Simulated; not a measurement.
# Sb, a composed functional: a self-consistent calculation at fixed positions

Program: an electronic-structure code (development build), plane waves with its own PAW datasets. The cell matches entry 9013009 of the Crystallography Open Database, at 1.041 times its volume per atom.

## Input

Lengths are in Å, energies in eV and positions fractional. Keys for the starting density, mixing and convergence are left out.

```yaml
crystal:
  lattice:
    - [0.0, 2.336003, 2.336003]
    - [2.336003, 0.0, 2.336003]
    - [2.336003, 2.336003, 0.0]
  atoms:
    - { symbol: Sb, position: [0.0, 0.0, 0.0] }
kpoints:
  mp_grid: { grid: [4, 4, 4], shift: [0, 0, 0] }
magnetization:
  spin_polarized: false
scf:
  occupations: { method: cold, width: 0.012 }
hamiltonian:
  pseudopotentials: { kind: paw }
  xc:
    exchange: pbe
    correlation: pbe
    exx: { coeff: 0.192, omega: 0.336 }
basis:
  ecutwfc: 420
```

## Result

The hybrid ran on the mesh above. Its free energy and density were then corrected to a 7×7×7 mesh, by adding the change that a PBE run showed between the two meshes.

- Free energy: -6487.3354 eV per cell, -6487.3354 eV per atom (its zero depends on the PAW datasets)
- Valence electrons: 15
- k-points at the start of the run: 8
- Spin: not polarised

Electrons near each atom are the smooth valence density's integral over a sphere (radii in Å: Sb 1.40). The spheres may overlap, only waves up to 11 Å⁻¹ are summed, and the values aren't ionic charges.

| Atom | Electrons |
|---|---|
| Sb 1 | 12.95 |

Long-wave Fourier components of the smooth valence density, as its integral over the cell times exp(-iG·r), in electrons:

| h k l | d, Å | Re | Im |
|---|---|---|---|
| 0 0 1 | 2.697 | 8.02 | 0.00 |
| 0 1 0 | 2.697 | 8.02 | 0.00 |
| 1 0 0 | 2.697 | 8.02 | 0.00 |
| 1 1 1 | 2.697 | 8.02 | 0.00 |
| 0 1 1 | 2.336 | 6.96 | 0.00 |
| 1 0 1 | 2.336 | 6.96 | 0.00 |
| 1 1 0 | 2.336 | 6.96 | 0.00 |
| 1 2 1 | 1.652 | 4.58 | 0.00 |
| 2 1 1 | 1.652 | 4.58 | 0.00 |
| 0 1 -1 | 1.652 | 4.58 | 0.00 |
| 1 0 -1 | 1.652 | 4.58 | 0.00 |
| 1 1 2 | 1.652 | 4.58 | 0.00 |
| 1 -1 0 | 1.652 | 4.58 | 0.00 |
| 1 1 -1 | 1.409 | 3.55 | 0.00 |

This state isn't known to be the ground state.
